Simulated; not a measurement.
# K4Nd3Ni7, a composed functional: a self-consistent calculation at fixed positions

Program: an electronic-structure code (development build), plane waves with its own PAW datasets. The cell is a known structure type with other elements put in, at an estimated volume. It was generated, and needn't be a real material.

## Input

Lengths are in Å, energies in eV and positions fractional. Keys for the starting density, mixing and convergence are left out.

```yaml
crystal:
  lattice:
    - [0.0, 4.330421, 0.0]
    - [8.291652, -2.165211, 0.0]
    - [-1.80874, 2.165211, -8.126818]
  atoms:
    - { symbol: K, position: [0.3629, 0.1342, 0.4084] }
    - { symbol: K, position: [0.6371, 0.8658, 0.5916] }
    - { symbol: Nd, position: [0.174, 0.6627, 0.3147] }
    - { symbol: Nd, position: [0.826, 0.3373, 0.6853] }
    - { symbol: Nd, position: [0.5, 0.0, 0.0] }
    - { symbol: Ni, position: [0.1703, 0.0656, 0.725] }
    - { symbol: Ni, position: [0.8297, 0.9344, 0.275] }
    - { symbol: Ni, position: [0.37658, 0.60016, 0.847] }
    - { symbol: Ni, position: [0.62342, 0.39984, 0.153] }
    - { symbol: Ni, position: [0.01363, 0.70966, 0.6824] }
    - { symbol: Ni, position: [0.98637, 0.29034, 0.3176] }
    - { symbol: Ni, position: [0.5, 0.5, 0.5] }
    - { symbol: K, position: [0.1714, 0.3171, 0.9743] }
    - { symbol: K, position: [0.8286, 0.6829, 0.0257] }
kpoints:
  mp_grid: { grid: [5, 3, 3], shift: [0.0, 0.5, 0.5] }
magnetization:
  spin_polarized: false
scf:
  occupations: { method: fermi_dirac }
  lower_state_search: "off"
hamiltonian:
  pseudopotentials: { kind: paw }
  xc:
    exchange: { pbe: { weight: 1.0, kappa: 0.733, mu: 0.1625 } }
    correlation: { pbe: { weight: 1.0, beta: 0.0484 } }
basis:
  ecutwfc: 420
```

## Result

- Free energy: -68661.6100 eV per cell, -4904.4007 eV per atom (its zero depends on the PAW datasets)
- Energy extrapolated to zero smearing: -68660.5019 eV per cell
- Valence electrons: 204
- k-points at the start of the run: 23
- Spin: not polarised

Electrons near each atom are the smooth valence density's integral over a sphere (radii in Å: K 1.40, Nd 1.40, Ni 1.38). The spheres may overlap, only waves up to 11 Å⁻¹ are summed, and the values aren't ionic charges.

| Atom | Electrons |
|---|---|
| K 1 | 8.09 |
| K 2 | 8.09 |
| Nd 3 | 11.54 |
| Nd 4 | 11.54 |
| Nd 5 | 11.51 |
| Ni 6 | 17.39 |
| Ni 7 | 17.39 |
| Ni 8 | 17.35 |
| Ni 9 | 17.35 |
| Ni 10 | 17.31 |
| Ni 11 | 17.31 |
| Ni 12 | 17.24 |
| K 13 | 8.18 |
| K 14 | 8.18 |

Long-wave Fourier components of the smooth valence density, as its integral over the cell times exp(-iG·r), in electrons:

| h k l | d, Å | Re | Im |
|---|---|---|---|
| 0 0 1 | 8.127 | -12.2 | 0.00 |
| 0 1 0 | 8.094 | -18.6 | 0.00 |
| 0 1 -1 | 6.482 | 20.0 | 0.00 |
| 0 1 1 | 5.198 | -18.0 | 0.00 |
| 1 0 0 | 4.107 | 5.17 | 0.00 |
| 1 -1 1 | 4.107 | 5.17 | 0.00 |
| 0 0 2 | 4.063 | -31.1 | 0.00 |
| 0 2 0 | 4.047 | 9.71 | 0.00 |
| 1 0 1 | 3.998 | 17.4 | 0.00 |
| 1 -1 0 | 3.998 | 17.4 | 0.00 |
| 0 1 -2 | 3.996 | -17.7 | 0.00 |
| 0 2 -1 | 3.984 | -34.2 | 0.00 |
| 1 -1 2 | 3.405 | -39.0 | 0.00 |
| 1 0 -1 | 3.405 | -39.0 | 0.00 |

This state isn't known to be the ground state.
